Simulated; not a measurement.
# Os2Si2Nd, PBE: a self-consistent calculation at fixed positions

Program: an electronic-structure code (development build), plane waves with its own PAW datasets. The cell is a known structure type with other elements put in, then strained and with its atoms displaced. It was generated, and needn't be a real material.

## Input

Lengths are in Å, energies in eV and positions fractional. Keys for the starting density, mixing and convergence are left out.

```yaml
crystal:
  lattice:
    - [0.000697, 4.181942, 0.001134]
    - [4.178627, 0.000697, 0.013798]
    - [2.073134, 2.089961, -4.985498]
  atoms:
    - { symbol: Os, position: [0.784646, 0.268161, 0.46891], spin: 2.0 }
    - { symbol: Os, position: [0.27426, 0.793837, 0.504382], spin: 2.0 }
    - { symbol: Si, position: [0.368049, 0.340978, 0.300831] }
    - { symbol: Si, position: [0.626464, 0.659061, 0.758528] }
    - { symbol: Nd, position: [0.042392, 0.022756, 0.960323], spin: 3.0 }
kpoints:
  mp_grid: { grid: [5, 5, 4], shift: [0.0, 0.5, 0.5] }
magnetization:
  spin_polarized: true
scf:
  occupations: { method: fermi_dirac }
hamiltonian:
  pseudopotentials: { kind: paw }
  xc: pbe
basis:
  ecutwfc: 420
```

## Result

- Free energy: -31373.6730 eV per cell, -6274.7346 eV per atom (its zero depends on the PAW datasets)
- Energy extrapolated to zero smearing: -31373.5785 eV per cell
- Valence electrons: 54
- k-points at the start of the run: 50
- Spin: collinear
- Total spin moment of the cell: about 3.3 μB

Electrons near each atom are the smooth valence density's integral over a sphere (radii in Å: Os 1.40, Si 1.40, Nd 1.40). The spheres may overlap, only waves up to 11 Å⁻¹ are summed, and the values aren't ionic charges. The spin moments are the program's own, from other spheres that don't overlap.

| Atom | Electrons | Spin moment, μB |
|---|---|---|
| Os 1 | 15.19 | -0.05 |
| Os 2 | 15.24 | -0.05 |
| Si 3 | 4.63 | 0.00 |
| Si 4 | 3.81 | 0.00 |
| Nd 5 | 11.59 | 3.15 |

Long-wave Fourier components of the smooth valence density, as its integral over the cell times exp(-iG·r), in electrons:

| h k l | d, Å | Re | Im |
|---|---|---|---|
| 0 0 1 | 4.993 | -16.4 | 0.50 |
| 0 1 0 | 3.864 | 8.29 | -1.58 |
| 1 0 0 | 3.858 | 6.43 | -2.46 |
| 1 0 1 | 3.857 | 8.06 | 0.08 |
| 0 1 1 | 3.846 | 1.37 | 1.95 |
| 1 1 1 | 2.956 | -8.53 | 3.85 |
| 1 -1 0 | 2.955 | -9.40 | -0.96 |
| 0 1 -1 | 2.612 | 6.65 | -1.94 |
| 1 0 -1 | 2.605 | 3.63 | -1.82 |
| 1 0 2 | 2.604 | 3.40 | 0.88 |
| 0 1 2 | 2.595 | 10.6 | 1.36 |
| 1 1 0 | 2.550 | 18.3 | -7.63 |
| 1 -1 1 | 2.548 | 19.6 | 2.11 |
| 1 -1 -1 | 2.538 | 19.3 | -2.87 |

This state isn't known to be the ground state. An open f shell has many self-consistent states, and a run often ends in a higher one.
